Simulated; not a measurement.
# N2Li6, PBEsol: a self-consistent calculation at fixed positions

Program: an electronic-structure code (development build), plane waves with its own PAW datasets. The cell is a slab in vacuum. It was generated, and needn't be a real material.

## Input

Lengths are in Å, energies in eV and positions fractional. Keys for the starting density, mixing and convergence are left out.

```yaml
crystal:
  lattice:
    - [3.753668, 0.0, 0.0]
    - [-1.854951, 5.002342, 0.0]
    - [0.0, 0.0, 21.69164052]
  atoms:
    - { symbol: "N", position: [0.830071, 0.22917, 0.44987432] }
    - { symbol: "N", position: [0.558902, 0.649828, 0.56025388] }
    - { symbol: Li, position: [0.954681, 0.529344, 0.39185602] }
    - { symbol: Li, position: [0.681286, 0.938738, 0.50926061] }
    - { symbol: Li, position: [0.266167, 0.091812, 0.41341101] }
    - { symbol: Li, position: [0.984601, 0.502498, 0.52721539] }
    - { symbol: Li, position: [0.430743, 0.389977, 0.48915721] }
    - { symbol: Li, position: [0.093539, 0.752845, 0.60814398] }
kpoints:
  mp_grid: { grid: [5, 4, 1], shift: [0.5, 0.5, 0.0] }
magnetization:
  spin_polarized: false
scf:
  occupations: { method: fermi_dirac, width: 0.0167 }
  lower_state_search: "off"
hamiltonian:
  pseudopotentials: { kind: paw }
  xc: pbesol
efield:
  axis: 3
  dipole_correction: true
basis:
  ecutwfc: 420
```

## Result

- Free energy: -1975.1062 eV per cell, -246.8883 eV per atom (its zero depends on the PAW datasets)
- Energy extrapolated to zero smearing: -1975.1031 eV per cell
- Valence electrons: 28
- k-points at the start of the run: 10
- Spin: not polarised

Electrons near each atom are the smooth valence density's integral over a sphere (radii in Å: N 1.02, Li 1.40). The spheres may overlap, only waves up to 11 Å⁻¹ are summed, and the values aren't ionic charges.

| Atom | Electrons |
|---|---|
| N 1 | 4.64 |
| N 2 | 4.61 |
| Li 3 | 2.74 |
| Li 4 | 3.50 |
| Li 5 | 2.81 |
| Li 6 | 3.16 |
| Li 7 | 3.22 |
| Li 8 | 2.64 |

Long-wave Fourier components of the smooth valence density, as its integral over the cell times exp(-iG·r), in electrons:

| h k l | d, Å | Re | Im |
|---|---|---|---|
| 0 0 1 | 21.692 | -25.4 | -0.73 |
| 0 0 2 | 10.846 | 18.6 | 1.05 |
| 0 0 3 | 7.231 | -10.1 | -0.85 |
| 0 0 4 | 5.423 | 2.63 | 0.31 |
| 0 1 0 | 5.002 | -4.45 | -0.09 |
| 0 1 1 | 4.874 | -0.83 | -0.53 |
| 0 1 -1 | 4.874 | 8.86 | 1.50 |
| 0 1 2 | 4.543 | 5.56 | 0.62 |
| 0 1 -2 | 4.543 | -11.3 | -3.51 |
| 0 0 5 | 4.338 | 2.12 | 0.38 |
| 0 1 3 | 4.114 | -8.49 | -0.64 |
| 0 1 -3 | 4.114 | 11.6 | 5.54 |
| 0 1 4 | 3.677 | 9.05 | 0.95 |
| 0 1 -4 | 3.677 | -9.96 | -6.79 |

This state isn't known to be the ground state.
